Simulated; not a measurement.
# YbOs2Bi2, PBE with spin-orbit coupling: a self-consistent calculation at fixed positions

Program: an electronic-structure code (development build), plane waves with its own PAW datasets. The cell is a known structure type with other elements put in, then strained and with its atoms displaced. It was generated, and needn't be a real material.

## Input

Lengths are in Å, energies in eV and positions fractional. Keys for the starting density, mixing and convergence are left out.

```yaml
crystal:
  lattice:
    - [-0.067011, 4.473599, 0.027312]
    - [4.509334, -0.067011, 0.014309]
    - [2.204444, 2.171384, -5.220207]
  atoms:
    - { symbol: Yb, position: [0.009964, 0.002599, 0.991339], spin: 1, spin_axis: [-0.01498, 0.99987, 0.0061] }
    - { symbol: Os, position: [0.775852, 0.209955, 0.505847], spin: 2, spin_axis: [-0.01498, 0.99987, 0.0061] }
    - { symbol: Os, position: [0.243135, 0.748092, 0.475833], spin: 2, spin_axis: [-0.01498, 0.99987, 0.0061] }
    - { symbol: Bi, position: [0.400564, 0.404155, 0.230944] }
    - { symbol: Bi, position: [0.667657, 0.618211, 0.744113] }
kpoints:
  mp_grid: { grid: [4, 4, 4], shift: [0.0, 0.0, 0.5] }
magnetization:
  noncollinear: true
  spin_orbit: true
scf:
  occupations: { method: fermi_dirac, width: 0.0542 }
hamiltonian:
  pseudopotentials: { kind: paw_fr }
  xc: pbe
basis:
  ecutwfc: 420
```

## Result

- Free energy: -61510.4881 eV per cell, -12302.0976 eV per atom (its zero depends on the PAW datasets)
- Energy extrapolated to zero smearing: -61510.4575 eV per cell
- Valence electrons: 86
- k-points at the start of the run: 64
- Spin: spinor wavefunctions, with every site's spin moment under 0.01 μB

Electrons near each atom are the smooth valence density's integral over a sphere (radii in Å: Yb 1.40, Os 1.40, Bi 1.40). The spheres may overlap, only waves up to 11 Å⁻¹ are summed, and the values aren't ionic charges.

| Atom | Electrons |
|---|---|
| Yb 1 | 21.98 |
| Os 2 | 14.98 |
| Os 3 | 15.05 |
| Bi 4 | 13.42 |
| Bi 5 | 13.51 |

Long-wave Fourier components of the smooth valence density, as its integral over the cell times exp(-iG·r), in electrons:

| h k l | d, Å | Re | Im |
|---|---|---|---|
| 0 0 1 | 5.241 | -4.67 | -0.31 |
| 0 1 0 | 4.151 | 5.77 | 1.20 |
| 1 0 0 | 4.132 | 7.97 | 1.60 |
| 0 1 1 | 4.131 | 4.97 | 0.49 |
| 1 0 1 | 4.095 | -1.33 | 2.01 |
| 1 -1 0 | 3.223 | 14.9 | 0.46 |
| 1 1 1 | 3.128 | 14.1 | -6.30 |
| 0 1 -1 | 2.770 | 20.4 | -2.64 |
| 1 0 -1 | 2.770 | 25.2 | -4.75 |
| 0 1 2 | 2.753 | 24.7 | 2.06 |
| 1 -1 -1 | 2.751 | 29.7 | -5.23 |
| 1 -1 1 | 2.740 | 34.0 | -2.17 |
| 1 0 2 | 2.737 | 28.7 | 0.49 |
| 1 1 0 | 2.702 | 32.3 | -0.22 |

This state isn't known to be the ground state.
